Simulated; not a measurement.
# Li2B2H8, PBE: a self-consistent calculation at fixed positions

Program: an electronic-structure code (development build), plane waves with its own PAW datasets. The cell is strained, with displaced atoms. It was generated, and needn't be a real material.

## Input

Lengths are in Å, energies in eV and positions fractional. Keys for the starting density, mixing and convergence are left out.

```yaml
crystal:
  lattice:
    - [2.222107, 3.777366, 0.028141]
    - [-2.201488, 3.765461, 0.076892]
    - [-0.079357, 0.098713, 7.25373]
  atoms:
    - { symbol: Li, position: [0.337653, 0.321668, 0.993555] }
    - { symbol: Li, position: [0.647869, 0.683831, 0.496461] }
    - { symbol: B, position: [0.33513, 0.325017, 0.567807] }
    - { symbol: B, position: [0.6794, 0.671487, 0.07913] }
    - { symbol: H, position: [0.345138, 0.335859, 0.408538] }
    - { symbol: H, position: [0.679559, 0.636959, 0.906288] }
    - { symbol: H, position: [0.207623, 0.208121, 0.626491] }
    - { symbol: H, position: [0.801482, 0.431291, 0.136093] }
    - { symbol: H, position: [0.613824, 0.213088, 0.629821] }
    - { symbol: H, position: [0.784954, 0.819434, 0.132603] }
    - { symbol: H, position: [0.195468, 0.605648, 0.620095] }
    - { symbol: H, position: [0.411674, 0.819282, 0.111172] }
kpoints:
  mp_grid: { grid: [5, 5, 3], shift: [0.5, 0.0, 0.5] }
magnetization:
  spin_polarized: false
scf:
  occupations: { method: fermi_dirac }
  lower_state_search: "off"
hamiltonian:
  pseudopotentials: { kind: paw }
  xc: pbe
basis:
  ecutwfc: 420
```

## Result

- Free energy: -848.7483 eV per cell, -70.7290 eV per atom (its zero depends on the PAW datasets)
- Energy extrapolated to zero smearing: -848.7483 eV per cell
- Valence electrons: 20
- k-points at the start of the run: 38
- Spin: not polarised

Electrons near each atom are the smooth valence density's integral over a sphere (radii in Å: Li 1.40, B 1.15, H 0.66). The spheres may overlap, only waves up to 11 Å⁻¹ are summed, and the values aren't ionic charges.

| Atom | Electrons |
|---|---|
| Li 1 | 2.28 |
| Li 2 | 2.30 |
| B 3 | 4.10 |
| B 4 | 4.24 |
| H 5 | 0.81 |
| H 6 | 0.73 |
| H 7 | 0.95 |
| H 8 | 0.97 |
| H 9 | 0.81 |
| H 10 | 0.91 |
| H 11 | 0.82 |
| H 12 | 0.90 |

Long-wave Fourier components of the smooth valence density, as its integral over the cell times exp(-iG·r), in electrons:

| h k l | d, Å | Re | Im |
|---|---|---|---|
| 0 0 1 | 7.250 | -0.12 | -0.12 |
| 1 0 0 | 3.825 | -5.29 | 0.19 |
| 0 1 0 | 3.805 | -4.73 | 0.02 |
| 1 1 0 | 3.770 | -5.45 | -0.03 |
| 0 0 2 | 3.625 | 6.78 | -6.21 |
| 0 1 1 | 3.416 | 2.33 | 1.98 |
| 1 0 -1 | 3.390 | -2.03 | 2.24 |
| 1 1 1 | 3.384 | -2.48 | -1.78 |
| 1 0 1 | 3.376 | 2.50 | 2.30 |
| 0 1 -1 | 3.325 | -2.21 | 2.00 |
| 1 1 -1 | 3.308 | 1.65 | -2.39 |
| 0 1 2 | 2.669 | -2.07 | 0.44 |
| 1 1 2 | 2.650 | -2.90 | 1.04 |
| 1 0 -2 | 2.638 | -3.19 | -0.99 |

This state isn't known to be the ground state.
